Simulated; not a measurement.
# LuAl3, r2SCAN: a self-consistent calculation at fixed positions

Program: an electronic-structure code (development build), plane waves with its own PAW datasets. The cell is a known structure type with other elements put in, at an estimated volume. It was generated, and needn't be a real material.

## Input

Lengths are in Å, energies in eV and positions fractional. Keys for the starting density, mixing and convergence are left out.

```yaml
crystal:
  lattice:
    - [3.911005, 0.0, 0.0]
    - [0.0, 3.911005, 0.0]
    - [0.0, 0.0, 3.911005]
  atoms:
    - { symbol: Lu, position: [0.0, 0.0, 0.0] }
    - { symbol: Al, position: [0.0, 0.5, 0.5] }
    - { symbol: Al, position: [0.5, 0.0, 0.5] }
    - { symbol: Al, position: [0.5, 0.5, 0.0] }
kpoints:
  mp_grid: { grid: [5, 5, 5], shift: [0.0, 0.0, 0.0] }
magnetization:
  spin_polarized: false
scf:
  occupations: { method: fermi_dirac }
  lower_state_search: "off"
hamiltonian:
  pseudopotentials: { kind: paw }
  xc: r2scan
basis:
  ecutwfc: 500
```

## Result

- Free energy: -16366.0206 eV per cell, -4091.5052 eV per atom (its zero depends on the PAW datasets)
- Energy extrapolated to zero smearing: -16366.0047 eV per cell
- Valence electrons: 34
- k-points at the start of the run: 10
- Spin: not polarised

Electrons near each atom are the smooth valence density's integral over a sphere (radii in Å: Lu 1.40, Al 1.40). The spheres may overlap, only waves up to 11 Å⁻¹ are summed, and the values aren't ionic charges.

| Atom | Electrons |
|---|---|
| Lu 1 | 23.50 |
| Al 2 | 2.49 |
| Al 3 | 2.49 |
| Al 4 | 2.49 |

Long-wave Fourier components of the smooth valence density, as its integral over the cell times exp(-iG·r), in electrons:

| h k l | d, Å | Re | Im |
|---|---|---|---|
| 0 0 1 | 3.911 | 18.6 | 0.00 |
| 0 1 0 | 3.911 | 18.6 | 0.00 |
| 1 0 0 | 3.911 | 18.6 | 0.00 |
| 0 1 1 | 2.765 | 16.0 | 0.00 |
| 0 1 -1 | 2.765 | 16.0 | 0.00 |
| 1 0 1 | 2.765 | 16.0 | 0.00 |
| 1 0 -1 | 2.765 | 16.0 | 0.00 |
| 1 1 0 | 2.765 | 16.0 | 0.00 |
| 1 -1 0 | 2.765 | 16.0 | 0.00 |
| 1 1 1 | 2.258 | 13.9 | 0.00 |
| 1 1 -1 | 2.258 | 13.9 | 0.00 |
| 1 -1 1 | 2.258 | 13.9 | 0.00 |
| 1 -1 -1 | 2.258 | 13.9 | 0.00 |
| 0 0 2 | 1.956 | 11.7 | 0.00 |

This state isn't known to be the ground state.
